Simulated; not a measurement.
# Sm2In4Rh2, PBE: a self-consistent calculation at fixed positions

Program: an electronic-structure code (development build), plane waves with its own PAW datasets. The cell is disordered. It was generated, and needn't be a real material.

## Input

Lengths are in Å, energies in eV and positions fractional. Keys for the starting density, mixing and convergence are left out.

```yaml
crystal:
  lattice:
    - [5.584297, 1.321793, 0.030778]
    - [0.878494, 6.177037, 0.613202]
    - [0.870459, -0.837515, 5.904078]
  atoms:
    - { symbol: Sm, position: [0.857855, 0.12879, 0.100942] }
    - { symbol: Sm, position: [0.681422, 0.690528, 0.301973] }
    - { symbol: In, position: [0.409437, 0.599079, 0.782529] }
    - { symbol: In, position: [0.263995, 0.396577, 0.149446] }
    - { symbol: In, position: [0.877955, 0.649143, 0.797475] }
    - { symbol: In, position: [0.196034, 0.198557, 0.557994] }
    - { symbol: Rh, position: [0.120865, 0.800243, 0.452068] }
    - { symbol: Rh, position: [0.679193, 0.146775, 0.631882] }
kpoints:
  mp_grid: { grid: [4, 3, 3], shift: [0.0, 0.5, 0.0] }
magnetization:
  spin_polarized: false
scf:
  occupations: { method: fermi_dirac }
  lower_state_search: "off"
hamiltonian:
  pseudopotentials: { kind: paw }
  xc: pbe
basis:
  ecutwfc: 420
```

## Result

- Free energy: -51678.6812 eV per cell, -6459.8352 eV per atom (its zero depends on the PAW datasets)
- Energy extrapolated to zero smearing: -51677.8525 eV per cell
- Valence electrons: 118
- k-points at the start of the run: 19
- Spin: not polarised

Electrons near each atom are the smooth valence density's integral over a sphere (radii in Å: Sm 1.40, In 1.40, Rh 1.40). The spheres may overlap, only waves up to 11 Å⁻¹ are summed, and the values aren't ionic charges.

| Atom | Electrons |
|---|---|
| Sm 1 | 13.68 |
| Sm 2 | 13.73 |
| In 3 | 11.55 |
| In 4 | 11.56 |
| In 5 | 11.58 |
| In 6 | 11.47 |
| Rh 7 | 16.20 |
| Rh 8 | 16.06 |

Long-wave Fourier components of the smooth valence density, as its integral over the cell times exp(-iG·r), in electrons:

| h k l | d, Å | Re | Im |
|---|---|---|---|
| 0 0 1 | 5.974 | -16.5 | 2.64 |
| 0 1 0 | 5.826 | -2.77 | 3.22 |
| 1 0 0 | 5.300 | 8.23 | 5.52 |
| 1 1 0 | 4.928 | 9.19 | 15.3 |
| 0 1 -1 | 4.319 | -15.1 | -4.68 |
| 1 0 1 | 4.249 | -3.84 | 1.73 |
| 0 1 1 | 4.037 | -9.89 | -7.89 |
| 1 1 1 | 3.927 | -6.92 | 3.27 |
| 1 0 -1 | 3.730 | 1.34 | 13.6 |
| 1 1 -1 | 3.687 | 4.97 | -3.46 |
| 1 -1 0 | 3.353 | 9.74 | 7.46 |
| 1 -1 1 | 3.088 | 10.7 | 5.40 |
| 1 2 0 | 3.076 | 21.9 | 2.84 |
| 0 0 2 | 2.987 | -6.12 | -12.5 |

This state isn't known to be the ground state.
